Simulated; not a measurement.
# In2Mn2O6, r2SCAN: a self-consistent calculation at fixed positions

Program: an electronic-structure code (development build), plane waves with its own PAW datasets. The cell is a known structure type with other elements put in, at an estimated volume. It was generated, and needn't be a real material.

## Input

Lengths are in Å, energies in eV and positions fractional. Keys for the starting density, mixing and convergence are left out.

```yaml
crystal:
  lattice:
    - [3.36448768, 0.0, 0.0]
    - [-1.68224434, 2.91373505, 0.0]
    - [0.0, 0.0, 12.31218436]
  atoms:
    - { symbol: In, position: [0.0, 0.0, 0.0] }
    - { symbol: In, position: [0.0, 0.0, 0.5] }
    - { symbol: Mn, position: [0.66667, 0.33333, 0.25] }
    - { symbol: Mn, position: [0.33333, 0.66667, 0.75] }
    - { symbol: O, position: [0.66667, 0.33333, 0.085] }
    - { symbol: O, position: [0.33333, 0.66667, 0.585] }
    - { symbol: O, position: [0.66667, 0.33333, 0.415] }
    - { symbol: O, position: [0.33333, 0.66667, 0.915] }
    - { symbol: O, position: [0.0, 0.0, 0.25] }
    - { symbol: O, position: [0.0, 0.0, 0.75] }
kpoints:
  mp_grid: { grid: [6, 6, 2], shift: [0.0, 0.0, 0.0] }
magnetization:
  spin_polarized: false
scf:
  occupations: { method: fermi_dirac }
  lower_state_search: "off"
hamiltonian:
  pseudopotentials: { kind: paw }
  xc: r2scan
basis:
  ecutwfc: 500
```

## Result

- Free energy: -22441.8905 eV per cell, -2244.1891 eV per atom (its zero depends on the PAW datasets)
- Energy extrapolated to zero smearing: -22441.7172 eV per cell
- Valence electrons: 92
- k-points at the start of the run: 14
- Spin: not polarised

Electrons near each atom are the smooth valence density's integral over a sphere (radii in Å: In 1.40, Mn 1.40, O 0.95). The spheres may overlap, only waves up to 11 Å⁻¹ are summed, and the values aren't ionic charges.

| Atom | Electrons |
|---|---|
| In 1 | 11.52 |
| In 2 | 11.52 |
| Mn 3 | 14.93 |
| Mn 4 | 14.93 |
| O 5 | 5.71 |
| O 6 | 5.71 |
| O 7 | 5.71 |
| O 8 | 5.71 |
| O 9 | 5.67 |
| O 10 | 5.67 |

Long-wave Fourier components of the smooth valence density, as its integral over the cell times exp(-iG·r), in electrons:

| h k l | d, Å | Re | Im |
|---|---|---|---|
| 0 0 2 | 6.156 | -5.03 | 0.00 |
| 0 0 4 | 3.078 | 35.2 | 0.00 |
| 0 1 0 | 2.914 | 4.48 | 0.00 |
| 1 0 0 | 2.914 | 4.48 | 0.00 |
| 1 -1 0 | 2.914 | 4.48 | 0.00 |
| 0 1 1 | 2.835 | -25.0 | 0.00 |
| 0 1 -1 | 2.835 | 25.0 | 0.00 |
| 1 -1 1 | 2.835 | -25.0 | 0.00 |
| 1 -1 -1 | 2.835 | 25.0 | 0.00 |
| 1 0 1 | 2.835 | 25.0 | 0.00 |
| 1 0 -1 | 2.835 | -25.0 | 0.00 |
| 0 1 2 | 2.634 | 10.7 | 0.00 |
| 0 1 -2 | 2.634 | 10.7 | 0.00 |
| 1 0 2 | 2.634 | 10.7 | 0.00 |

This state isn't known to be the ground state.
